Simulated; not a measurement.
# Hf8W16, PBE: a self-consistent calculation at fixed positions

Program: an electronic-structure code (development build), plane waves with its own PAW datasets. The cell is a crystal's, with a point defect. It was generated, and needn't be a real material.

## Input

Lengths are in Å, energies in eV and positions fractional. Keys for the starting density, mixing and convergence are left out.

```yaml
crystal:
  lattice:
    - [-7.57424, 0.032398, 0.026484]
    - [-0.026484, 0.017775, 7.478259]
    - [3.74148, 7.539767, 3.743663]
  atoms:
    - { symbol: Hf, position: [0.004973, 0.992377, 0.001568] }
    - { symbol: Hf, position: [0.49804, 0.495124, 0.993091] }
    - { symbol: Hf, position: [0.741638, 0.746398, 0.49735] }
    - { symbol: W, position: [0.251765, 0.25113, 0.507443] }
    - { symbol: Hf, position: [0.878581, 0.119654, 0.254534] }
    - { symbol: Hf, position: [0.376148, 0.634704, 0.252268] }
    - { symbol: Hf, position: [0.620715, 0.880951, 0.75285] }
    - { symbol: Hf, position: [0.121523, 0.374982, 0.74466] }
    - { symbol: W, position: [0.694339, 0.313525, 0.629352] }
    - { symbol: W, position: [0.187223, 0.811577, 0.625229] }
    - { symbol: W, position: [0.935528, 0.556413, 0.126005] }
    - { symbol: W, position: [0.449844, 0.054326, 0.130582] }
    - { symbol: W, position: [0.809837, 0.430314, 0.87944] }
    - { symbol: W, position: [0.313632, 0.935464, 0.878589] }
    - { symbol: W, position: [0.563802, 0.182753, 0.373771] }
    - { symbol: W, position: [0.054953, 0.697149, 0.367308] }
    - { symbol: W, position: [0.809909, 0.439378, 0.378241] }
    - { symbol: W, position: [0.307748, 0.935999, 0.371314] }
    - { symbol: W, position: [0.556904, 0.185775, 0.874927] }
    - { symbol: W, position: [0.056824, 0.68639, 0.874863] }
    - { symbol: W, position: [0.935662, 0.066934, 0.61823] }
    - { symbol: Hf, position: [0.430465, 0.55392, 0.621252] }
    - { symbol: W, position: [0.691904, 0.815181, 0.126042] }
    - { symbol: W, position: [0.193812, 0.314784, 0.121502] }
kpoints:
  mp_grid: { grid: [3, 3, 3], shift: [0.5, 0.5, 0.0] }
magnetization:
  spin_polarized: false
scf:
  occupations: { method: fermi_dirac }
  lower_state_search: "off"
hamiltonian:
  pseudopotentials: { kind: paw }
  xc: pbe
basis:
  ecutwfc: 420
```

## Result

- Free energy: -291928.8300 eV per cell, -12163.7012 eV per atom (its zero depends on the PAW datasets)
- Energy extrapolated to zero smearing: -291928.6523 eV per cell
- Valence electrons: 432
- k-points at the start of the run: 14
- Spin: not polarised

Electrons near each atom are the smooth valence density's integral over a sphere (radii in Å: Hf 1.40, W 1.40). The spheres may overlap, only waves up to 11 Å⁻¹ are summed, and the values aren't ionic charges.

| Atom | Electrons |
|---|---|
| Hf 1 | 23.97 |
| Hf 2 | 23.97 |
| Hf 3 | 24.00 |
| W 4 | 12.07 |
| Hf 5 | 23.98 |
| Hf 6 | 23.98 |
| Hf 7 | 23.94 |
| Hf 8 | 23.97 |
| W 9 | 12.79 |
| W 10 | 12.75 |
| W 11 | 12.73 |
| W 12 | 12.85 |
| W 13 | 12.76 |
| W 14 | 12.72 |
| W 15 | 12.71 |
| W 16 | 12.80 |
| W 17 | 12.76 |
| W 18 | 12.76 |
| W 19 | 12.84 |
| W 20 | 12.72 |
| W 21 | 12.75 |
| Hf 22 | 24.68 |
| W 23 | 12.84 |
| W 24 | 12.70 |

Long-wave Fourier components of the smooth valence density, as its integral over the cell times exp(-iG·r), in electrons:

| h k l | d, Å | Re | Im |
|---|---|---|---|
| 0 0 1 | 7.547 | 2.20 | 7.53 |
| 1 0 0 | 6.793 | -11.4 | 6.75 |
| 1 0 -1 | 6.746 | 1.95 | 0.22 |
| 0 1 1 | 6.713 | 11.4 | -24.1 |
| 0 1 0 | 6.688 | -8.63 | 16.3 |
| 1 1 0 | 5.340 | 22.7 | 0.72 |
| 1 -1 -1 | 5.303 | 9.79 | -14.3 |
| 1 1 1 | 4.378 | 5.38 | -17.1 |
| 1 -1 0 | 4.344 | 21.6 | 33.6 |
| 1 1 -1 | 4.340 | 8.46 | 21.4 |
| 1 -1 -2 | 4.333 | 11.5 | -21.1 |
| 1 0 1 | 4.207 | 11.0 | -15.9 |
| 0 1 2 | 4.184 | -3.59 | 20.8 |
| 1 0 -2 | 4.174 | 7.16 | 4.04 |

This state isn't known to be the ground state.
